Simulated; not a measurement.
# CH3Cl, r2SCAN: a self-consistent calculation at fixed positions

Program: an electronic-structure code (development build), plane waves with its own PAW datasets. The system is an isolated atom, molecule or cluster in a periodic box.

## Input

Lengths are in Å, energies in eV and positions fractional. Keys for the starting density, mixing and convergence are left out.

```yaml
crystal:
  lattice:
    - [12.93723, 0.0, 0.0]
    - [0.0, 13.552112, 0.0]
    - [0.0, 0.0, 12.801895]
  atoms:
    - { symbol: C, position: [0.501758305, 0.52847333, 0.507126494] }
    - { symbol: H, position: [0.566637608, 0.533880695, 0.562056321] }
    - { symbol: H, position: [0.511350244, 0.586299985, 0.456374949] }
    - { symbol: H, position: [0.433362392, 0.535214789, 0.549680954] }
    - { symbol: Cl, position: [0.51084749, 0.413700015, 0.437943679] }
kpoints:
  mp_grid: { grid: [1, 1, 1], shift: [0.0, 0.0, 0.0] }
magnetization:
  spin_polarized: false
scf:
  occupations: { method: fermi_dirac, width: 0.0446 }
  lower_state_search: "off"
hamiltonian:
  pseudopotentials: { kind: paw }
  xc: r2scan
basis:
  ecutwfc: 500
```

## Result

- Free energy: -1384.1377 eV per cell, -276.8275 eV per atom (its zero depends on the PAW datasets)
- Energy extrapolated to zero smearing: -1384.1377 eV per cell
- Valence electrons: 14
- k-points at the start of the run: 1
- Spin: not polarised

Electrons near each atom are the smooth valence density's integral over a sphere (radii in Å: C 1.06, H 0.66, Cl 1.28). The spheres may overlap, only waves up to 11 Å⁻¹ are summed, and the values aren't ionic charges.

| Atom | Electrons |
|---|---|
| C 1 | 4.58 |
| H 2 | 0.87 |
| H 3 | 0.97 |
| H 4 | 0.94 |
| Cl 5 | 6.33 |

Long-wave Fourier components of the smooth valence density, as its integral over the cell times exp(-iG·r), in electrons:

| h k l | d, Å | Re | Im |
|---|---|---|---|
| 0 1 0 | 13.552 | -12.4 | -2.02 |
| 1 0 0 | 12.937 | -13.4 | 0.58 |
| 0 0 1 | 12.802 | -12.9 | -2.06 |
| 1 1 0 | 9.358 | 12.0 | 1.45 |
| 1 -1 0 | 9.358 | 11.6 | -2.42 |
| 0 1 1 | 9.306 | 10.0 | 3.32 |
| 0 1 -1 | 9.306 | 12.7 | 0.08 |
| 1 0 1 | 9.100 | 12.4 | 1.50 |
| 1 0 -1 | 9.100 | 12.1 | -2.52 |
| 1 1 1 | 7.555 | -9.89 | -2.86 |
| 1 1 -1 | 7.555 | -12.2 | 0.47 |
| 1 -1 1 | 7.555 | -12.1 | 0.56 |
| 1 -1 -1 | 7.555 | -9.29 | 3.56 |
| 0 2 0 | 6.776 | 8.26 | 2.76 |

This state isn't known to be the ground state.
